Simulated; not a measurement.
# Ti2Si4, PBE: a self-consistent calculation at fixed positions

Program: an electronic-structure code (development build), plane waves with its own PAW datasets. The cell is a known structure type with other elements put in, then strained and with its atoms displaced. It was generated, and needn't be a real material.

## Input

Lengths are in Å, energies in eV and positions fractional. Keys for the starting density, mixing and convergence are left out.

```yaml
crystal:
  lattice:
    - [0.010917, 3.718798, 0.003582]
    - [3.712196, 0.010917, 0.00173]
    - [1.858562, 1.858657, -6.450899]
  atoms:
    - { symbol: Ti, position: [0.01796, 0.012433, 0.999773] }
    - { symbol: Ti, position: [0.7687, 0.264946, 0.476936] }
    - { symbol: Si, position: [0.422133, 0.435723, 0.153404] }
    - { symbol: Si, position: [0.181156, 0.649115, 0.655364] }
    - { symbol: Si, position: [0.32779, 0.817444, 0.326199] }
    - { symbol: Si, position: [0.554222, 0.571216, 0.83609] }
kpoints:
  mp_grid: { grid: [5, 5, 3], shift: [0.5, 0.5, 0.0] }
magnetization:
  spin_polarized: false
scf:
  occupations: { method: fermi_dirac }
  lower_state_search: "off"
hamiltonian:
  pseudopotentials: { kind: paw }
  xc: pbe
basis:
  ecutwfc: 420
```

## Result

- Free energy: -7541.2760 eV per cell, -1256.8793 eV per atom (its zero depends on the PAW datasets)
- Energy extrapolated to zero smearing: -7541.1866 eV per cell
- Valence electrons: 40
- k-points at the start of the run: 38
- Spin: not polarised

Electrons near each atom are the smooth valence density's integral over a sphere (radii in Å: Ti 1.40, Si 1.40). The spheres may overlap, only waves up to 11 Å⁻¹ are summed, and the values aren't ionic charges.

| Atom | Electrons |
|---|---|
| Ti 1 | 10.88 |
| Ti 2 | 10.84 |
| Si 3 | 4.25 |
| Si 4 | 4.07 |
| Si 5 | 4.18 |
| Si 6 | 4.16 |

Long-wave Fourier components of the smooth valence density, as its integral over the cell times exp(-iG·r), in electrons:

| h k l | d, Å | Re | Im |
|---|---|---|---|
| 0 0 1 | 6.454 | 0.32 | -1.60 |
| 1 0 0 | 3.575 | 6.04 | 4.00 |
| 1 0 1 | 3.572 | 5.59 | -6.73 |
| 0 1 0 | 3.568 | 4.07 | -5.94 |
| 0 1 1 | 3.567 | 5.51 | 4.71 |
| 0 0 2 | 3.227 | 12.8 | 2.03 |
| 1 0 -1 | 2.816 | 4.75 | -7.35 |
| 0 1 -1 | 2.812 | 8.25 | 6.14 |
| 1 0 2 | 2.811 | 5.69 | 6.10 |
| 0 1 2 | 2.809 | 8.22 | -7.27 |
| 1 1 1 | 2.635 | -0.10 | -0.88 |
| 1 -1 0 | 2.619 | 0.03 | 0.31 |
| 1 1 0 | 2.441 | 13.1 | -2.36 |
| 1 1 2 | 2.438 | 12.7 | -0.55 |

This state isn't known to be the ground state.
